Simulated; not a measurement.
# K2Se4Nb2, PBE with spin-orbit coupling: a self-consistent calculation at fixed positions

Program: an electronic-structure code (development build), plane waves with its own PAW datasets. The cell is strained, with displaced atoms. It was generated, and needn't be a real material.

## Input

Lengths are in Å, energies in eV and positions fractional. Keys for the starting density, mixing and convergence are left out.

```yaml
crystal:
  lattice:
    - [3.457216, -0.004853, 0.006973]
    - [-1.732811, 3.010514, -5.8e-05]
    - [0.034145, 0.019383, 16.96352]
  atoms:
    - { symbol: K, position: [0.066864, 0.03461, 0.990861] }
    - { symbol: K, position: [0.014731, 0.008908, 0.480429] }
    - { symbol: Se, position: [0.308582, 0.589855, 0.155048] }
    - { symbol: Se, position: [0.708676, 0.454368, 0.633674] }
    - { symbol: Se, position: [0.379937, 0.668388, 0.340812] }
    - { symbol: Se, position: [0.71327, 0.345689, 0.859785] }
    - { symbol: Nb, position: [0.019453, 0.080204, 0.259198] }
    - { symbol: Nb, position: [0.005841, 0.942442, 0.738647] }
kpoints:
  mp_grid: { grid: [6, 6, 1], shift: [0.5, 0.5, 0.5] }
magnetization:
  noncollinear: true
  spin_orbit: true
scf:
  occupations: { method: methfessel_paxton, width: 0.0162 }
hamiltonian:
  pseudopotentials: { kind: paw_fr }
  xc: pbe
basis:
  ecutwfc: 420
```

## Result

- Free energy: -34062.9802 eV per cell, -4257.8725 eV per atom (its zero depends on the PAW datasets)
- Energy extrapolated to zero smearing: -34062.9802 eV per cell
- Valence electrons: 108
- k-points at the start of the run: 18
- Spin: spinor wavefunctions, with every site's spin moment under 0.01 μB

Electrons near each atom are the smooth valence density's integral over a sphere (radii in Å: K 1.40, Se 1.40, Nb 1.40). The spheres may overlap, only waves up to 11 Å⁻¹ are summed, and the values aren't ionic charges.

| Atom | Electrons |
|---|---|
| K 1 | 7.92 |
| K 2 | 7.93 |
| Se 3 | 15.21 |
| Se 4 | 15.23 |
| Se 5 | 15.59 |
| Se 6 | 15.05 |
| Nb 7 | 11.74 |
| Nb 8 | 11.21 |

Long-wave Fourier components of the smooth valence density, as its integral over the cell times exp(-iG·r), in electrons:

| h k l | d, Å | Re | Im |
|---|---|---|---|
| 0 0 1 | 16.963 | -1.73 | -3.00 |
| 0 0 2 | 8.482 | -24.0 | 2.12 |
| 0 0 3 | 5.654 | 3.66 | 8.74 |
| 0 0 4 | 4.241 | -13.6 | 1.98 |
| 0 0 5 | 3.393 | -3.43 | -0.37 |
| 0 1 0 | 3.008 | -9.10 | 1.05 |
| 1 -1 0 | 3.001 | 10.2 | 1.12 |
| 1 0 0 | 2.994 | 5.94 | -0.18 |
| 0 1 1 | 2.963 | 16.2 | -6.75 |
| 0 1 -1 | 2.961 | -16.3 | -5.86 |
| 1 -1 1 | 2.957 | 31.8 | -0.76 |
| 1 -1 -1 | 2.954 | -42.0 | 3.96 |
| 1 0 1 | 2.951 | -29.8 | 2.04 |
| 1 0 -1 | 2.946 | 32.0 | -8.89 |

This state isn't known to be the ground state.
